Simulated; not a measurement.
# Nb6P2, HSE06: a self-consistent calculation at fixed positions

Program: an electronic-structure code (development build), plane waves with its own PAW datasets. The cell is a known structure type with other elements put in, then strained and with its atoms displaced. It was generated, and needn't be a real material.

## Input

Lengths are in Å, energies in eV and positions fractional. Keys for the starting density, mixing and convergence are left out.

```yaml
crystal:
  lattice:
    - [2.320867, 4.072331, 0.008465]
    - [-2.319009, 4.071259, -0.032322]
    - [0.072388, -0.024446, 8.557824]
  atoms:
    - { symbol: Nb, position: [0.010624, 0.990974, 0.234776] }
    - { symbol: Nb, position: [0.957898, 0.008641, 0.748527] }
    - { symbol: Nb, position: [0.347346, 0.318193, 0.587068] }
    - { symbol: Nb, position: [0.675224, 0.62344, 0.09583] }
    - { symbol: Nb, position: [0.401775, 0.299007, 0.922803] }
    - { symbol: Nb, position: [0.723087, 0.652276, 0.440012] }
    - { symbol: P, position: [0.346877, 0.331119, 0.261986] }
    - { symbol: P, position: [0.676857, 0.678359, 0.759188] }
kpoints:
  mp_grid: { grid: [3, 3, 1], shift: [0, 0, 0] }
magnetization:
  spin_polarized: false
scf:
  occupations: { method: fermi_dirac }
hamiltonian:
  pseudopotentials: { kind: paw }
  xc: hse06
basis:
  ecutwfc: 420
```

## Result

The hybrid ran on the mesh above. Its free energy and density were then corrected to a 5×5×2 mesh, by adding the change that a PBE run showed between the two meshes.

- Free energy: -28837.0327 eV per cell, -3604.6291 eV per atom (its zero depends on the PAW datasets)
- Valence electrons: 88
- k-points at the start of the run: 5
- Spin: not polarised

Electrons near each atom are the smooth valence density's integral over a sphere (radii in Å: Nb 1.40, P 1.39). The spheres may overlap, only waves up to 11 Å⁻¹ are summed, and the values aren't ionic charges.

| Atom | Electrons |
|---|---|
| Nb 1 | 11.17 |
| Nb 2 | 11.28 |
| Nb 3 | 11.25 |
| Nb 4 | 11.23 |
| Nb 5 | 11.22 |
| Nb 6 | 11.16 |
| P 7 | 4.54 |
| P 8 | 4.61 |

Long-wave Fourier components of the smooth valence density, as its integral over the cell times exp(-iG·r), in electrons:

| h k l | d, Å | Re | Im |
|---|---|---|---|
| 0 0 1 | 8.557 | 0.06 | 0.68 |
| 0 0 2 | 4.278 | -4.77 | -4.06 |
| 1 1 0 | 4.072 | -1.50 | 3.56 |
| 1 0 0 | 4.032 | -3.27 | 6.30 |
| 0 1 0 | 4.030 | -2.64 | -3.01 |
| 1 1 -1 | 3.685 | 17.2 | -0.16 |
| 0 1 -1 | 3.671 | -8.78 | -4.07 |
| 1 1 1 | 3.668 | -6.08 | -0.92 |
| 1 0 1 | 3.664 | 2.85 | -2.61 |
| 1 0 -1 | 3.630 | -8.73 | 3.16 |
| 0 1 1 | 3.621 | 10.7 | 0.62 |
| 0 1 -2 | 2.960 | -18.9 | -1.78 |
| 1 1 -2 | 2.958 | -14.9 | 0.65 |
| 1 0 2 | 2.952 | -18.3 | 0.07 |

This state isn't known to be the ground state.
